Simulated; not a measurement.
# GeBaGaH, PBE0 with spin-orbit coupling: a self-consistent calculation at fixed positions

Program: an electronic-structure code (development build), plane waves with its own PAW datasets. The cell is a crystal's, with a point defect. It was generated, and needn't be a real material.

## Input

Lengths are in Å, energies in eV and positions fractional. Keys for the starting density, mixing and convergence are left out.

```yaml
crystal:
  lattice:
    - [2.169918, 3.872771, -0.003457]
    - [-2.075732, 3.818393, -0.024305]
    - [0.025103, -0.019299, 5.183711]
  atoms:
    - { symbol: Ge, position: [0.675627, 0.682436, 0.56047] }
    - { symbol: Ba, position: [0.017798, 0.990567, 0.989801] }
    - { symbol: Ga, position: [0.352171, 0.332139, 0.450836] }
    - { symbol: H, position: [0.66016, 0.678226, 0.859787] }
kpoints:
  mp_grid: { grid: [3, 3, 2], shift: [0, 0, 0] }
magnetization:
  noncollinear: true
  spin_orbit: true
scf:
  occupations: { method: fermi_dirac }
hamiltonian:
  pseudopotentials: { kind: paw_fr }
  xc: pbe0
basis:
  ecutwfc: 420
```

## Result

The hybrid ran on the mesh above. Its free energy and density were then corrected to a 5×5×4 mesh, by adding the change that a PBE run showed between the two meshes.

- Free energy: -14047.1021 eV per cell, -3511.7755 eV per atom (its zero depends on the PAW datasets)
- Valence electrons: 38
- k-points at the start of the run: 10
- Spin: spinor wavefunctions, with every site's spin moment under 0.01 μB

Electrons near each atom are the smooth valence density's integral over a sphere (radii in Å: Ge 1.40, Ba 1.40, Ga 1.40, H 0.66). The spheres may overlap, only waves up to 11 Å⁻¹ are summed, and the values aren't ionic charges.

| Atom | Electrons |
|---|---|
| Ge 1 | 13.15 |
| Ba 2 | 7.38 |
| Ga 3 | 12.07 |
| H 4 | 0.74 |

Long-wave Fourier components of the smooth valence density, as the integral over the cell of the density times exp(-iG·r), in electrons:

| h k l | d, Å | Re | Im |
|---|---|---|---|
| 0 0 1 | 5.183 | -14.8 | 2.12 |
| 1 1 0 | 3.845 | -6.53 | 0.02 |
| 1 0 0 | 3.756 | -6.67 | 1.59 |
| 0 1 0 | 3.677 | -5.11 | 1.93 |
| 1 1 -1 | 3.099 | 6.63 | -0.31 |
| 1 1 1 | 3.077 | 18.5 | -2.69 |
| 1 0 1 | 3.049 | 6.55 | -1.11 |
| 1 0 -1 | 3.034 | 18.4 | -1.13 |
| 0 1 -1 | 3.017 | 17.5 | 0.01 |
| 0 1 1 | 2.982 | 4.86 | -0.17 |
| 0 0 2 | 2.592 | 15.4 | -0.39 |
| 2 1 0 | 2.219 | 17.0 | -3.60 |
| 1 2 0 | 2.170 | 16.7 | -2.74 |
| 1 1 -2 | 2.156 | 3.09 | -0.51 |

This state isn't known to be the ground state.
